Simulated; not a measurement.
# LaSi6, PBE: a self-consistent calculation at fixed positions

Program: an electronic-structure code (development build), plane waves with its own PAW datasets. The cell is a known structure type with other elements put in, at an estimated volume. It was generated, and needn't be a real material.

## Input

Lengths are in Å, energies in eV and positions fractional. Keys for the starting density, mixing and convergence are left out.

```yaml
crystal:
  lattice:
    - [5.020915, 0.0, 0.0]
    - [0.0, 5.020915, 0.0]
    - [0.0, 0.0, 5.020915]
  atoms:
    - { symbol: La, position: [0.0, 0.0, 0.0] }
    - { symbol: Si, position: [0.19853, 0.5, 0.5] }
    - { symbol: Si, position: [0.5, 0.19853, 0.5] }
    - { symbol: Si, position: [0.80147, 0.5, 0.5] }
    - { symbol: Si, position: [0.5, 0.80147, 0.5] }
    - { symbol: Si, position: [0.5, 0.5, 0.19853] }
    - { symbol: Si, position: [0.5, 0.5, 0.80147] }
kpoints:
  mp_grid: { grid: [4, 4, 4], shift: [0.0, 0.0, 0.0] }
magnetization:
  spin_polarized: false
scf:
  occupations: { method: fermi_dirac }
  lower_state_search: "off"
hamiltonian:
  pseudopotentials: { kind: paw }
  xc: pbe
basis:
  ecutwfc: 420
```

## Result

- Free energy: -10054.2668 eV per cell, -1436.3238 eV per atom (its zero depends on the PAW datasets)
- Energy extrapolated to zero smearing: -10054.2011 eV per cell
- Valence electrons: 35
- k-points at the start of the run: 10
- Spin: not polarised

Electrons near each atom are the smooth valence density's integral over a sphere (radii in Å: La 1.40, Si 1.40). The spheres may overlap, only waves up to 11 Å⁻¹ are summed, and the values aren't ionic charges.

| Atom | Electrons |
|---|---|
| La 1 | 8.10 |
| Si 2 | 4.69 |
| Si 3 | 4.69 |
| Si 4 | 4.69 |
| Si 5 | 4.69 |
| Si 6 | 4.69 |
| Si 7 | 4.69 |

Long-wave Fourier components of the smooth valence density, as its integral over the cell times exp(-iG·r), in electrons:

| h k l | d, Å | Re | Im |
|---|---|---|---|
| 0 0 1 | 5.021 | -1.51 | 0.00 |
| 0 1 0 | 5.021 | -1.51 | 0.00 |
| 1 0 0 | 5.021 | -1.51 | 0.00 |
| 0 1 1 | 3.550 | 6.30 | 0.00 |
| 0 1 -1 | 3.550 | 6.30 | 0.00 |
| 1 0 1 | 3.550 | 6.30 | 0.00 |
| 1 0 -1 | 3.550 | 6.30 | 0.00 |
| 1 1 0 | 3.550 | 6.30 | 0.00 |
| 1 -1 0 | 3.550 | 6.30 | 0.00 |
| 1 1 1 | 2.899 | 5.51 | 0.00 |
| 1 1 -1 | 2.899 | 5.51 | 0.00 |
| 1 -1 1 | 2.899 | 5.51 | 0.00 |
| 1 -1 -1 | 2.899 | 5.51 | 0.00 |
| 0 0 2 | 2.510 | 4.48 | 0.00 |

This state isn't known to be the ground state.
